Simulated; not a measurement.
# ZrMg, a composed functional: a self-consistent calculation at fixed positions

Program: an electronic-structure code (development build), plane waves with its own PAW datasets. The cell is a known structure type with other elements put in, at an estimated volume. It was generated, and needn't be a real material.

## Input

Lengths are in Å, energies in eV and positions fractional. Keys for the starting density, mixing and convergence are left out.

```yaml
crystal:
  lattice:
    - [3.510898, 0.0, 0.0]
    - [0.0, 3.510898, 0.0]
    - [0.0, 0.0, 3.510898]
  atoms:
    - { symbol: Zr, position: [0.0, 0.0, 0.0] }
    - { symbol: Mg, position: [0.5, 0.5, 0.5] }
kpoints:
  mp_grid: { grid: [5, 5, 5], shift: [0.5, 0.5, 0.5] }
magnetization:
  spin_polarized: false
scf:
  occupations: { method: fermi_dirac }
  lower_state_search: "off"
hamiltonian:
  pseudopotentials: { kind: paw }
  xc: { exchange: r2scan, correlation: pbe }
basis:
  ecutwfc: 500
```

## Result

- Free energy: -6120.7669 eV per cell, -3060.3835 eV per atom (its zero depends on the PAW datasets)
- Energy extrapolated to zero smearing: -6120.7473 eV per cell
- Valence electrons: 22
- k-points at the start of the run: 10
- Spin: not polarised

Electrons near each atom are the smooth valence density's integral over a sphere (radii in Å: Zr 1.40, Mg 1.40). The spheres may overlap, only waves up to 11 Å⁻¹ are summed, and the values aren't ionic charges.

| Atom | Electrons |
|---|---|
| Zr 1 | 9.84 |
| Mg 2 | 9.14 |

Long-wave Fourier components of the smooth valence density, as its integral over the cell times exp(-iG·r), in electrons:

| h k l | d, Å | Re | Im |
|---|---|---|---|
| 0 0 1 | 3.511 | -0.74 | 0.00 |
| 0 1 0 | 3.511 | -0.74 | 0.00 |
| 1 0 0 | 3.511 | -0.74 | 0.00 |
| 0 1 1 | 2.483 | 11.0 | 0.00 |
| 0 1 -1 | 2.483 | 11.0 | 0.00 |
| 1 0 1 | 2.483 | 11.0 | 0.00 |
| 1 0 -1 | 2.483 | 11.0 | 0.00 |
| 1 1 0 | 2.483 | 11.0 | 0.00 |
| 1 -1 0 | 2.483 | 11.0 | 0.00 |
| 1 1 1 | 2.027 | -2.48 | 0.00 |
| 1 1 -1 | 2.027 | -2.48 | 0.00 |
| 1 -1 1 | 2.027 | -2.48 | 0.00 |
| 1 -1 -1 | 2.027 | -2.48 | 0.00 |
| 0 0 2 | 1.755 | 7.84 | 0.00 |

This state isn't known to be the ground state.
